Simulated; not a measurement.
# O2S2Pr2Cu2, PBE +U: a self-consistent calculation at fixed positions

Program: an electronic-structure code (development build), plane waves with its own PAW datasets. The cell is strained, with displaced atoms. It was generated, and needn't be a real material.

## Input

Lengths are in Å, energies in eV and positions fractional. Keys for the starting density, mixing and convergence are left out.

```yaml
crystal:
  lattice:
    - [4.065377, 0.076843, -0.020183]
    - [0.076843, 3.834742, 0.072561]
    - [-0.043214, 0.155358, 8.550551]
  atoms:
    - { symbol: O, position: [0.774525, 0.263722, 0.995108] }
    - { symbol: O, position: [0.252281, 0.7305, 0.00643] }
    - { symbol: S, position: [0.283279, 0.262385, 0.665637] }
    - { symbol: S, position: [0.750942, 0.74837, 0.33416] }
    - { symbol: Pr, position: [0.247614, 0.239562, 0.145042], spin: -2.0 }
    - { symbol: Pr, position: [0.76272, 0.774372, 0.853484], spin: -2.0 }
    - { symbol: Cu, position: [0.76399, 0.274027, 0.498773], spin: 1.0 }
    - { symbol: Cu, position: [0.259709, 0.771594, 0.508856], spin: 1.0 }
kpoints:
  mp_grid: { grid: [5, 5, 2], shift: [0.0, 0.0, 0.5] }
magnetization:
  spin_polarized: true
scf:
  occupations: { method: fermi_dirac }
hamiltonian:
  pseudopotentials: { kind: paw }
  xc: pbe
  hubbard:
    projectors: all-electron-ortho-atomic
    sites:
      - { species: Cu, l: d, u: 3.71, j: 0.41 }
      - { species: Pr, l: f, u: 4.77, j: 0.5 }
basis:
  ecutwfc: 420
```

## Result

- Free energy: -30067.7515 eV per cell, -3758.4689 eV per atom (its zero depends on the PAW datasets)
- Energy extrapolated to zero smearing: -30067.7515 eV per cell
- Valence electrons: 88
- k-points at the start of the run: 25
- Spin: collinear
- Total spin moment of the cell: about -4.0 μB

Electrons near each atom are the smooth valence density's integral over a sphere (radii in Å: O 0.95, S 1.32, Pr 1.40, Cu 1.40). The spheres may overlap, only waves up to 11 Å⁻¹ are summed, and the values aren't ionic charges. The spin moments are the program's own, from other spheres that don't overlap.

| Atom | Electrons | Spin moment, μB |
|---|---|---|
| O 1 | 5.74 | 0.02 |
| O 2 | 5.74 | 0.02 |
| S 3 | 5.45 | 0.01 |
| S 4 | 5.43 | 0.01 |
| Pr 5 | 10.50 | -1.85 |
| Pr 6 | 10.47 | -1.87 |
| Cu 7 | 18.63 | 0.00 |
| Cu 8 | 18.62 | 0.00 |

Long-wave Fourier components of the smooth valence density, as its integral over the cell times exp(-iG·r), in electrons:

| h k l | d, Å | Re | Im |
|---|---|---|---|
| 0 0 1 | 8.546 | -16.4 | 0.87 |
| 0 0 2 | 4.273 | 35.3 | -1.72 |
| 1 0 0 | 4.063 | 1.12 | -0.03 |
| 0 1 0 | 3.831 | 0.00 | -0.04 |
| 1 0 -1 | 3.685 | 5.71 | 0.17 |
| 1 0 1 | 3.654 | -3.56 | -0.49 |
| 0 1 1 | 3.545 | -5.37 | 0.30 |
| 0 1 -1 | 3.448 | 5.74 | -0.55 |
| 1 0 -2 | 2.961 | 18.7 | -1.11 |
| 1 0 2 | 2.928 | -16.2 | 0.86 |
| 0 1 2 | 2.907 | -13.6 | 0.20 |
| 0 0 3 | 2.849 | -24.4 | 1.80 |
| 1 1 0 | 2.843 | 21.5 | -5.28 |
| 0 1 -2 | 2.801 | 9.98 | -0.49 |

This state isn't known to be the ground state. An open f shell has many self-consistent states, and a run often ends in a higher one.
